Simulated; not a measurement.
# ReScO6Ba2, a composed functional: a self-consistent calculation at fixed positions

Program: an electronic-structure code (development build), plane waves with its own PAW datasets. The cell is a known structure type with other elements put in, at an estimated volume. It was generated, and needn't be a real material.

## Input

Lengths are in Å, energies in eV and positions fractional. Keys for the starting density, mixing and convergence are left out.

```yaml
crystal:
  lattice:
    - [0.0, 4.10195195, 4.10195195]
    - [4.10195195, 0.0, 4.10195195]
    - [4.10195195, 4.10195195, 0.0]
  atoms:
    - { symbol: Re, position: [0.0, 0.0, 0.0] }
    - { symbol: Sc, position: [0.5, 0.5, 0.5] }
    - { symbol: O, position: [0.75, 0.25, 0.25] }
    - { symbol: O, position: [0.25, 0.75, 0.25] }
    - { symbol: O, position: [0.25, 0.75, 0.75] }
    - { symbol: O, position: [0.75, 0.25, 0.75] }
    - { symbol: O, position: [0.25, 0.25, 0.75] }
    - { symbol: O, position: [0.75, 0.75, 0.25] }
    - { symbol: Ba, position: [0.25, 0.25, 0.25] }
    - { symbol: Ba, position: [0.75, 0.75, 0.75] }
kpoints:
  mp_grid: { grid: [4, 4, 4], shift: [0.0, 0.0, 0.0] }
magnetization:
  spin_polarized: false
scf:
  occupations: { method: fermi_dirac }
  lower_state_search: "off"
hamiltonian:
  pseudopotentials: { kind: paw }
  xc: { exchange: r2scan, correlation: pbe }
basis:
  ecutwfc: 500
```

## Result

- Free energy: -28372.0100 eV per cell, -2837.2010 eV per atom (its zero depends on the PAW datasets)
- Energy extrapolated to zero smearing: -28371.9193 eV per cell
- Valence electrons: 82
- k-points at the start of the run: 8
- Spin: not polarised

Electrons near each atom are the smooth valence density's integral over a sphere (radii in Å: Re 1.40, Sc 1.40, O 0.95, Ba 1.40). The spheres may overlap, only waves up to 11 Å⁻¹ are summed, and the values aren't ionic charges.

| Atom | Electrons |
|---|---|
| Re 1 | 13.77 |
| Sc 2 | 10.31 |
| O 3 | 5.74 |
| O 4 | 5.74 |
| O 5 | 5.74 |
| O 6 | 5.74 |
| O 7 | 5.74 |
| O 8 | 5.74 |
| Ba 9 | 7.39 |
| Ba 10 | 7.39 |

Long-wave Fourier components of the smooth valence density, as its integral over the cell times exp(-iG·r), in electrons:

| h k l | d, Å | Re | Im |
|---|---|---|---|
| 0 0 1 | 4.737 | 2.85 | 0.00 |
| 0 1 0 | 4.737 | 2.85 | 0.00 |
| 1 0 0 | 4.737 | 2.85 | 0.00 |
| 1 1 1 | 4.737 | 2.85 | 0.00 |
| 0 1 1 | 4.102 | 17.9 | 0.00 |
| 1 0 1 | 4.102 | 17.9 | 0.00 |
| 1 1 0 | 4.102 | 17.9 | 0.00 |
| 0 1 -1 | 2.901 | 11.4 | 0.00 |
| 1 0 -1 | 2.901 | 11.4 | 0.00 |
| 1 1 2 | 2.901 | 11.4 | 0.00 |
| 1 2 1 | 2.901 | 11.4 | 0.00 |
| 1 -1 0 | 2.901 | 11.4 | 0.00 |
| 2 1 1 | 2.901 | 11.4 | 0.00 |
| 0 1 2 | 2.474 | 1.14 | 0.00 |

This state isn't known to be the ground state.
